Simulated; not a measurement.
# F6KRb2Bi, PBE: a self-consistent calculation at fixed positions

Program: an electronic-structure code (development build), plane waves with its own PAW datasets. The cell is strained, with displaced atoms. It was generated, and needn't be a real material.

## Input

Lengths are in Å, energies in eV and positions fractional. Keys for the starting density, mixing and convergence are left out.

```yaml
crystal:
  lattice:
    - [0.013127, 4.520942, 4.529096]
    - [4.56369, -0.007868, 4.550091]
    - [4.594614, 4.572861, -0.038792]
  atoms:
    - { symbol: F, position: [0.741219, 0.236311, 0.242869] }
    - { symbol: F, position: [0.205842, 0.773555, 0.233023] }
    - { symbol: F, position: [0.243143, 0.753225, 0.751681] }
    - { symbol: F, position: [0.764082, 0.25559, 0.74876] }
    - { symbol: F, position: [0.265463, 0.184993, 0.783293] }
    - { symbol: F, position: [0.726471, 0.786892, 0.264576] }
    - { symbol: K, position: [0.516303, 0.502705, 0.494878] }
    - { symbol: Rb, position: [0.208628, 0.25149, 0.226234] }
    - { symbol: Rb, position: [0.766137, 0.756657, 0.761196] }
    - { symbol: Bi, position: [0.021747, 0.000916, 0.009844] }
kpoints:
  mp_grid: { grid: [4, 4, 4], shift: [0.5, 0.5, 0.0] }
magnetization:
  spin_polarized: false
scf:
  occupations: { method: fermi_dirac }
  lower_state_search: "off"
hamiltonian:
  pseudopotentials: { kind: paw }
  xc: pbe
basis:
  ecutwfc: 420
```

## Result

- Free energy: -25326.2746 eV per cell, -2532.6275 eV per atom (its zero depends on the PAW datasets)
- Energy extrapolated to zero smearing: -25326.2746 eV per cell
- Valence electrons: 84
- k-points at the start of the run: 32
- Spin: not polarised

Electrons near each atom are the smooth valence density's integral over a sphere (radii in Å: F 0.96, K 1.40, Rb 1.40, Bi 1.40). The spheres may overlap, only waves up to 11 Å⁻¹ are summed, and the values aren't ionic charges.

| Atom | Electrons |
|---|---|
| F 1 | 6.72 |
| F 2 | 6.83 |
| F 3 | 6.70 |
| F 4 | 6.70 |
| F 5 | 6.78 |
| F 6 | 6.70 |
| K 7 | 8.07 |
| Rb 8 | 7.44 |
| Rb 9 | 7.44 |
| Bi 10 | 13.26 |

Long-wave Fourier components of the smooth valence density, as its integral over the cell times exp(-iG·r), in electrons:

| h k l | d, Å | Re | Im |
|---|---|---|---|
| 0 0 1 | 5.313 | 7.59 | -0.87 |
| 0 1 0 | 5.266 | 10.2 | 0.36 |
| 1 1 1 | 5.253 | 5.45 | -1.61 |
| 1 0 0 | 5.233 | 7.31 | -0.24 |
| 0 1 1 | 4.572 | 17.8 | -2.67 |
| 1 1 0 | 4.559 | 18.5 | -3.28 |
| 1 0 1 | 4.550 | 18.8 | -6.51 |
| 0 1 -1 | 3.242 | 12.8 | -1.07 |
| 1 1 2 | 3.241 | 10.7 | -6.11 |
| 1 0 -1 | 3.235 | 11.5 | -2.96 |
| 1 2 1 | 3.222 | 12.1 | -4.06 |
| 1 -1 0 | 3.210 | 10.5 | -3.46 |
| 2 1 1 | 3.200 | 10.3 | -2.14 |
| 0 1 2 | 2.769 | -2.05 | -0.88 |

This state isn't known to be the ground state.
